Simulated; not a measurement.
# Rb2Zn2, r2SCAN: a self-consistent calculation at fixed positions

Program: an electronic-structure code (development build), plane waves with its own PAW datasets. The cell is a known structure type with other elements put in, then strained and with its atoms displaced. It was generated, and needn't be a real material.

## Input

Lengths are in Å, energies in eV and positions fractional. Keys for the starting density, mixing and convergence are left out.

```yaml
crystal:
  lattice:
    - [4.119633, -0.050117, 0.019676]
    - [2.13066, -5.912184, 0.000149]
    - [-0.022561, -0.007859, -4.69226]
  atoms:
    - { symbol: Rb, position: [0.392674, 0.266885, 0.747387] }
    - { symbol: Rb, position: [0.604495, 0.795752, 0.155636] }
    - { symbol: Zn, position: [0.218014, 0.701487, 0.690706] }
    - { symbol: Zn, position: [0.834876, 0.305133, 0.260276] }
kpoints:
  mp_grid: { grid: [5, 3, 4], shift: [0.5, 0.5, 0.0] }
magnetization:
  spin_polarized: false
scf:
  occupations: { method: cold, width: 0.134 }
  lower_state_search: "off"
hamiltonian:
  pseudopotentials: { kind: paw }
  xc: r2scan
basis:
  ecutwfc: 500
```

## Result

- Free energy: -13203.8836 eV per cell, -3300.9709 eV per atom (its zero depends on the PAW datasets)
- Energy extrapolated to zero smearing: -13203.8834 eV per cell
- Valence electrons: 42
- k-points at the start of the run: 31
- Spin: not polarised

Electrons near each atom are the smooth valence density's integral over a sphere (radii in Å: Rb 1.40, Zn 1.40). The spheres may overlap, only waves up to 11 Å⁻¹ are summed, and the values aren't ionic charges.

| Atom | Electrons |
|---|---|
| Rb 1 | 7.60 |
| Rb 2 | 7.54 |
| Zn 3 | 11.11 |
| Zn 4 | 11.06 |

Long-wave Fourier components of the smooth valence density, as its integral over the cell times exp(-iG·r), in electrons:

| h k l | d, Å | Re | Im |
|---|---|---|---|
| 0 1 0 | 5.886 | -5.68 | -0.07 |
| 0 0 1 | 4.692 | -1.02 | 0.36 |
| 1 1 0 | 3.917 | 7.18 | -1.36 |
| 1 0 0 | 3.858 | -1.70 | -1.18 |
| 0 1 1 | 3.675 | -5.79 | -1.06 |
| 0 1 -1 | 3.663 | 10.0 | 1.33 |
| 1 1 -1 | 3.019 | 11.0 | -4.54 |
| 1 1 1 | 2.995 | -20.6 | -0.40 |
| 1 0 -1 | 2.995 | -22.2 | 7.17 |
| 1 0 1 | 2.965 | 16.8 | 0.73 |
| 0 2 0 | 2.943 | -20.6 | 3.55 |
| 1 2 0 | 2.876 | -8.89 | 0.96 |
| 1 -1 0 | 2.807 | -11.9 | 3.18 |
| 0 2 1 | 2.497 | 10.8 | 1.34 |

This state isn't known to be the ground state.
